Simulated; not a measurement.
# Sr4Sn2S8, a composed functional: a self-consistent calculation at fixed positions

Program: an electronic-structure code (development build), plane waves with its own PAW datasets. The cell is strained, with displaced atoms. It was generated, and needn't be a real material.

## Input

Lengths are in Å, energies in eV and positions fractional. Keys for the starting density, mixing and convergence are left out.

```yaml
crystal:
  lattice:
    - [-10.155272, -0.266963, -0.290036]
    - [-0.032668, -5.198679, 3.617573]
    - [0.243231, 5.208503, 3.631558]
  atoms:
    - { symbol: Sr, position: [0.00405, 0.237109, 0.204708] }
    - { symbol: Sr, position: [0.475709, 0.228753, 0.20231] }
    - { symbol: Sr, position: [0.734809, 0.467514, 0.816788] }
    - { symbol: Sr, position: [0.235944, 0.87439, 0.466338] }
    - { symbol: Sn, position: [0.7617, 0.899848, 0.478574] }
    - { symbol: Sn, position: [0.272655, 0.483575, 0.95277] }
    - { symbol: S, position: [0.941787, 0.079667, 0.577901] }
    - { symbol: S, position: [0.063006, 0.68486, 0.104456] }
    - { symbol: S, position: [0.54799, 0.086198, 0.648728] }
    - { symbol: S, position: [0.447644, 0.673957, 0.104052] }
    - { symbol: S, position: [0.755977, 0.499668, 0.382615] }
    - { symbol: S, position: [0.23869, 0.388759, 0.516254] }
    - { symbol: S, position: [0.741554, 0.922839, 0.127999] }
    - { symbol: S, position: [0.223604, 0.077086, 0.945137] }
kpoints:
  mp_grid: { grid: [2, 3, 3], shift: [0.0, 0.0, 0.5] }
magnetization:
  spin_polarized: false
scf:
  occupations: { method: fermi_dirac }
  lower_state_search: "off"
hamiltonian:
  pseudopotentials: { kind: paw }
  xc: { exchange: b88, correlation: pbe }
basis:
  ecutwfc: 420
```

## Result

- Free energy: -33578.4263 eV per cell, -2398.4590 eV per atom (its zero depends on the PAW datasets)
- Energy extrapolated to zero smearing: -33578.4263 eV per cell
- Valence electrons: 116
- k-points at the start of the run: 10
- Spin: not polarised

Electrons near each atom are the smooth valence density's integral over a sphere (radii in Å: Sr 1.40, Sn 1.40, S 1.32). The spheres may overlap, only waves up to 11 Å⁻¹ are summed, and the values aren't ionic charges.

| Atom | Electrons |
|---|---|
| Sr 1 | 8.03 |
| Sr 2 | 7.99 |
| Sr 3 | 8.02 |
| Sr 4 | 8.05 |
| Sn 5 | 12.72 |
| Sn 6 | 12.47 |
| S 7 | 5.58 |
| S 8 | 5.29 |
| S 9 | 5.25 |
| S 10 | 5.51 |
| S 11 | 5.38 |
| S 12 | 5.29 |
| S 13 | 5.46 |
| S 14 | 5.32 |

Long-wave Fourier components of the smooth valence density, as its integral over the cell times exp(-iG·r), in electrons:

| h k l | d, Å | Re | Im |
|---|---|---|---|
| 1 0 0 | 10.132 | 0.18 | -1.76 |
| 0 0 1 | 5.943 | -0.38 | -12.0 |
| 0 1 0 | 5.940 | 1.82 | -4.98 |
| 1 0 -1 | 5.308 | -4.63 | -14.4 |
| 0 1 -1 | 5.198 | -23.0 | -0.07 |
| 1 -1 0 | 5.163 | 8.52 | 10.1 |
| 1 1 0 | 5.087 | -1.95 | 11.5 |
| 2 0 0 | 5.066 | -25.7 | 1.49 |
| 1 0 1 | 4.961 | -4.31 | -19.2 |
| 1 1 -1 | 4.727 | -0.41 | -0.52 |
| 1 -1 1 | 4.529 | 3.21 | 0.56 |
| 2 0 -1 | 4.011 | 5.84 | 12.5 |
| 2 -1 0 | 3.888 | 5.95 | 12.9 |
| 2 1 0 | 3.822 | 8.23 | -16.5 |

This state isn't known to be the ground state.
